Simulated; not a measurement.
# Mg2Lu2N4, BLYP: a self-consistent calculation at fixed positions

Program: an electronic-structure code (development build), plane waves with its own PAW datasets. The cell is a known structure type with other elements put in, at an estimated volume. It was generated, and needn't be a real material.

## Input

Lengths are in Å, energies in eV and positions fractional. Keys for the starting density, mixing and convergence are left out.

```yaml
crystal:
  lattice:
    - [3.095387, 0.0, 0.0]
    - [-1.547688, 2.680688, 0.0]
    - [0.0, 0.0, 11.219291]
  atoms:
    - { symbol: Mg, position: [0.0, 0.0, 0.0] }
    - { symbol: Mg, position: [0.0, 0.0, 0.5] }
    - { symbol: Lu, position: [0.33333, 0.66667, 0.75] }
    - { symbol: Lu, position: [0.66666, 0.33333, 0.25] }
    - { symbol: "N", position: [0.33333, 0.66667, 0.1384] }
    - { symbol: "N", position: [0.66666, 0.33333, 0.6384] }
    - { symbol: "N", position: [0.33333, 0.66667, 0.3616] }
    - { symbol: "N", position: [0.66667, 0.33334, 0.8616] }
kpoints:
  mp_grid: { grid: [7, 7, 2], shift: [0.0, 0.0, 0.5] }
magnetization:
  spin_polarized: false
scf:
  occupations: { method: fermi_dirac }
  lower_state_search: "off"
hamiltonian:
  pseudopotentials: { kind: paw }
  xc: blyp
basis:
  ecutwfc: 420
```

## Result

- Free energy: -34912.1118 eV per cell, -4364.0140 eV per atom (its zero depends on the PAW datasets)
- Energy extrapolated to zero smearing: -34912.0016 eV per cell
- Valence electrons: 90
- k-points at the start of the run: 8
- Spin: not polarised

Electrons near each atom are the smooth valence density's integral over a sphere (radii in Å: Mg 1.40, Lu 1.40, N 1.02). The spheres may overlap, only waves up to 11 Å⁻¹ are summed, and the values aren't ionic charges.

| Atom | Electrons |
|---|---|
| Mg 1 | 9.11 |
| Mg 2 | 9.11 |
| Lu 3 | 23.72 |
| Lu 4 | 23.72 |
| N 5 | 4.95 |
| N 6 | 4.95 |
| N 7 | 4.95 |
| N 8 | 4.95 |

Long-wave Fourier components of the smooth valence density, as its integral over the cell times exp(-iG·r), in electrons:

| h k l | d, Å | Re | Im |
|---|---|---|---|
| 0 0 2 | 5.610 | -29.6 | 0.00 |
| 0 0 4 | 2.805 | 34.1 | 0.00 |
| 0 1 0 | 2.681 | -8.97 | 0.00 |
| 1 0 0 | 2.681 | -8.97 | 0.00 |
| 1 -1 0 | 2.681 | -8.97 | 0.00 |
| 0 1 1 | 2.607 | -19.2 | 0.00 |
| 0 1 -1 | 2.607 | 19.2 | 0.00 |
| 1 0 1 | 2.607 | 19.2 | 0.00 |
| 1 0 -1 | 2.607 | -19.2 | 0.00 |
| 1 -1 1 | 2.607 | -19.2 | 0.00 |
| 1 -1 -1 | 2.607 | 19.2 | 0.00 |
| 0 1 2 | 2.419 | 28.8 | 0.00 |
| 0 1 -2 | 2.419 | 28.8 | 0.00 |
| 1 0 2 | 2.419 | 28.8 | 0.00 |

This state isn't known to be the ground state.
